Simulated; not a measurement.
# La2Cu2Ga6, r2SCAN: a self-consistent calculation at fixed positions

Program: an electronic-structure code (development build), plane waves with its own PAW datasets. The cell is strained, with displaced atoms. It was generated, and needn't be a real material.

## Input

Lengths are in Å, energies in eV and positions fractional. Keys for the starting density, mixing and convergence are left out.

```yaml
crystal:
  lattice:
    - [-2.125628, 6.377492, 5.184755]
    - [4.251719, 8.4e-05, 8.6e-05]
    - [2.125797, 2.126099, -5.185016]
  atoms:
    - { symbol: La, position: [0.063104, 0.112798, 0.800068] }
    - { symbol: La, position: [0.564053, 0.166837, 0.293918] }
    - { symbol: Cu, position: [0.262495, 0.543888, 0.208877] }
    - { symbol: Cu, position: [0.748068, 0.520549, 0.71114] }
    - { symbol: Ga, position: [0.440801, 0.373827, 0.682856] }
    - { symbol: Ga, position: [0.946493, 0.389108, 0.178827] }
    - { symbol: Ga, position: [0.185868, 0.896147, 0.416129] }
    - { symbol: Ga, position: [0.687702, 0.877644, 0.935146] }
    - { symbol: Ga, position: [0.369384, 0.755594, 0.86578] }
    - { symbol: Ga, position: [0.875218, 0.744131, 0.375763] }
kpoints:
  mp_grid: { grid: [3, 5, 4], shift: [0.5, 0.5, 0.0] }
magnetization:
  spin_polarized: false
scf:
  occupations: { method: fermi_dirac }
  lower_state_search: "off"
hamiltonian:
  pseudopotentials: { kind: paw }
  xc: r2scan
basis:
  ecutwfc: 500
```

## Result

- Free energy: -48538.9121 eV per cell, -4853.8912 eV per atom (its zero depends on the PAW datasets)
- Energy extrapolated to zero smearing: -48538.8477 eV per cell
- Valence electrons: 138
- k-points at the start of the run: 31
- Spin: not polarised

Electrons near each atom are the smooth valence density's integral over a sphere (radii in Å: La 1.40, Cu 1.40, Ga 1.40). The spheres may overlap, only waves up to 11 Å⁻¹ are summed, and the values aren't ionic charges.

| Atom | Electrons |
|---|---|
| La 1 | 8.18 |
| La 2 | 8.19 |
| Cu 3 | 18.79 |
| Cu 4 | 18.75 |
| Ga 5 | 12.22 |
| Ga 6 | 12.19 |
| Ga 7 | 12.21 |
| Ga 8 | 12.21 |
| Ga 9 | 12.45 |
| Ga 10 | 12.43 |

Long-wave Fourier components of the smooth valence density, as its integral over the cell times exp(-iG·r), in electrons:

| h k l | d, Å | Re | Im |
|---|---|---|---|
| 1 0 0 | 7.868 | -1.03 | -0.56 |
| 0 0 1 | 5.364 | 0.89 | -0.63 |
| 1 0 -1 | 5.185 | 12.3 | 20.5 |
| 1 0 1 | 3.934 | -24.3 | -19.9 |
| 0 1 0 | 3.934 | -23.9 | 17.9 |
| 2 0 0 | 3.934 | -23.6 | 13.2 |
| 1 -1 -1 | 3.934 | -24.6 | 15.8 |
| 0 1 1 | 3.741 | 1.84 | 2.35 |
| 1 -1 0 | 3.740 | 0.20 | -3.54 |
| 2 0 -1 | 3.728 | -1.52 | 0.25 |
| 1 1 0 | 3.332 | 3.26 | -0.96 |
| 2 -1 -1 | 3.332 | 0.10 | 0.17 |
| 1 1 1 | 3.006 | 18.5 | 1.86 |
| 2 -1 0 | 3.006 | 18.4 | 4.34 |

This state isn't known to be the ground state.
